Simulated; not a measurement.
# Rh2P2Dy, PBE: a self-consistent calculation at fixed positions

Program: an electronic-structure code (development build), plane waves with its own PAW datasets. The cell is a known structure type with other elements put in, then strained and with its atoms displaced. It was generated, and needn't be a real material.

## Input

Lengths are in Å, energies in eV and positions fractional. Keys for the starting density, mixing and convergence are left out.

```yaml
crystal:
  lattice:
    - [0.000985, 3.892572, 0.004006]
    - [3.907135, 0.000985, 0.004959]
    - [1.948022, 1.9419, -4.786015]
  atoms:
    - { symbol: Rh, position: [0.77871, 0.222593, 0.494865] }
    - { symbol: Rh, position: [0.283284, 0.748219, 0.519698] }
    - { symbol: P, position: [0.424708, 0.317928, 0.265241] }
    - { symbol: P, position: [0.626719, 0.683587, 0.732042] }
    - { symbol: Dy, position: [0.952029, 0.995443, 0.012274] }
kpoints:
  mp_grid: { grid: [5, 5, 4], shift: [0.5, 0.0, 0.0] }
magnetization:
  spin_polarized: true
scf:
  occupations: { method: fermi_dirac, width: 0.0134 }
hamiltonian:
  pseudopotentials: { kind: paw }
  xc: pbe
basis:
  ecutwfc: 420
```

## Result

- Free energy: -24924.9081 eV per cell, -4984.9816 eV per atom (its zero depends on the PAW datasets)
- Energy extrapolated to zero smearing: -24924.9056 eV per cell
- Valence electrons: 64
- k-points at the start of the run: 51
- Spin: collinear
- Total spin moment of the cell: about 4.6 μB

Electrons near each atom are the smooth valence density's integral over a sphere (radii in Å: Rh 1.40, P 1.39, Dy 1.40). The spheres may overlap, only waves up to 11 Å⁻¹ are summed, and the values aren't ionic charges. The spin moments are the program's own, from other spheres that don't overlap.

| Atom | Electrons | Spin moment, μB |
|---|---|---|
| Rh 1 | 17.23 | 0.01 |
| Rh 2 | 17.21 | 0.01 |
| P 3 | 5.70 | -0.01 |
| P 4 | 6.13 | -0.01 |
| Dy 5 | 18.03 | 4.61 |

Long-wave Fourier components of the smooth valence density, as its integral over the cell times exp(-iG·r), in electrons:

| h k l | d, Å | Re | Im |
|---|---|---|---|
| 0 0 1 | 4.790 | -12.4 | 0.02 |
| 0 1 0 | 3.621 | 14.2 | 0.60 |
| 0 1 1 | 3.615 | 5.97 | -0.90 |
| 1 0 0 | 3.609 | 9.24 | 4.98 |
| 1 0 1 | 3.604 | 13.6 | 3.04 |
| 1 1 1 | 2.758 | -5.17 | 5.42 |
| 1 -1 0 | 2.757 | -5.27 | 8.47 |
| 0 1 -1 | 2.476 | 12.7 | 1.09 |
| 1 0 -1 | 2.471 | 10.3 | 3.89 |
| 0 1 2 | 2.470 | 16.0 | -1.33 |
| 1 0 2 | 2.466 | 9.60 | 2.19 |
| 0 0 2 | 2.395 | 25.2 | -3.22 |
| 1 1 0 | 2.394 | 26.4 | 1.70 |
| 1 -1 1 | 2.390 | 25.2 | -3.43 |

This state isn't known to be the ground state. An open f shell has many self-consistent states, and a run often ends in a higher one.
